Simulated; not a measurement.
# In2Ge2O7, PBE: a self-consistent calculation at fixed positions

Program: an electronic-structure code (development build), plane waves with its own PAW datasets. The cell is strained, with displaced atoms. It was generated, and needn't be a real material.

## Input

Lengths are in Å, energies in eV and positions fractional. Keys for the starting density, mixing and convergence are left out.

```yaml
crystal:
  lattice:
    - [3.194007, 4.320705, -0.12463]
    - [3.218409, -4.339193, -0.004614]
    - [1.120243, 0.062724, -4.704737]
  atoms:
    - { symbol: In, position: [0.349551, 0.700854, 0.967056] }
    - { symbol: In, position: [0.725196, 0.296576, 0.023792] }
    - { symbol: Ge, position: [0.25393, 0.256843, 0.593902] }
    - { symbol: Ge, position: [0.782236, 0.819875, 0.404386] }
    - { symbol: O, position: [0.016667, 0.985096, 0.520163] }
    - { symbol: O, position: [0.431424, 0.427311, 0.302668] }
    - { symbol: O, position: [0.581548, 0.570596, 0.733853] }
    - { symbol: O, position: [0.406068, 0.034248, 0.807344] }
    - { symbol: O, position: [0.900338, 0.589848, 0.247243] }
    - { symbol: O, position: [0.603722, 0.944697, 0.221126] }
    - { symbol: O, position: [0.118635, 0.400458, 0.745513] }
kpoints:
  mp_grid: { grid: [4, 4, 4], shift: [0.0, 0.5, 0.0] }
magnetization:
  spin_polarized: false
scf:
  occupations: { method: fermi_dirac }
  lower_state_search: "off"
hamiltonian:
  pseudopotentials: { kind: paw }
  xc: pbe
basis:
  ecutwfc: 420
```

## Result

- Free energy: -23749.0720 eV per cell, -2159.0065 eV per atom (its zero depends on the PAW datasets)
- Energy extrapolated to zero smearing: -23749.0720 eV per cell
- Valence electrons: 96
- k-points at the start of the run: 32
- Spin: not polarised

Electrons near each atom are the smooth valence density's integral over a sphere (radii in Å: In 1.40, Ge 1.40, O 0.95). The spheres may overlap, only waves up to 11 Å⁻¹ are summed, and the values aren't ionic charges.

| Atom | Electrons |
|---|---|
| In 1 | 12.32 |
| In 2 | 11.80 |
| Ge 3 | 17.13 |
| Ge 4 | 15.99 |
| O 5 | 6.05 |
| O 6 | 6.00 |
| O 7 | 5.84 |
| O 8 | 5.85 |
| O 9 | 5.76 |
| O 10 | 5.97 |
| O 11 | 6.25 |

Long-wave Fourier components of the smooth valence density, as its integral over the cell times exp(-iG·r), in electrons:

| h k l | d, Å | Re | Im |
|---|---|---|---|
| 0 1 0 | 5.074 | -4.70 | -0.23 |
| 1 0 0 | 5.016 | -10.3 | 1.10 |
| 0 0 1 | 4.680 | -4.37 | 1.17 |
| 1 -1 0 | 4.329 | 14.0 | 5.58 |
| 1 0 1 | 3.871 | 8.91 | 0.57 |
| 0 1 1 | 3.819 | 3.47 | -1.53 |
| 1 -1 1 | 3.223 | -38.3 | 2.28 |
| 0 1 -1 | 3.156 | -19.5 | 3.06 |
| 1 -1 -1 | 3.134 | -33.1 | -0.16 |
| 1 1 0 | 3.104 | -10.2 | 2.77 |
| 1 0 -1 | 3.099 | -32.0 | 3.96 |
| 1 1 1 | 2.951 | 32.5 | -9.37 |
| 1 -2 0 | 2.629 | 6.63 | -0.90 |
| 2 -1 0 | 2.605 | 10.3 | -6.48 |

This state isn't known to be the ground state.
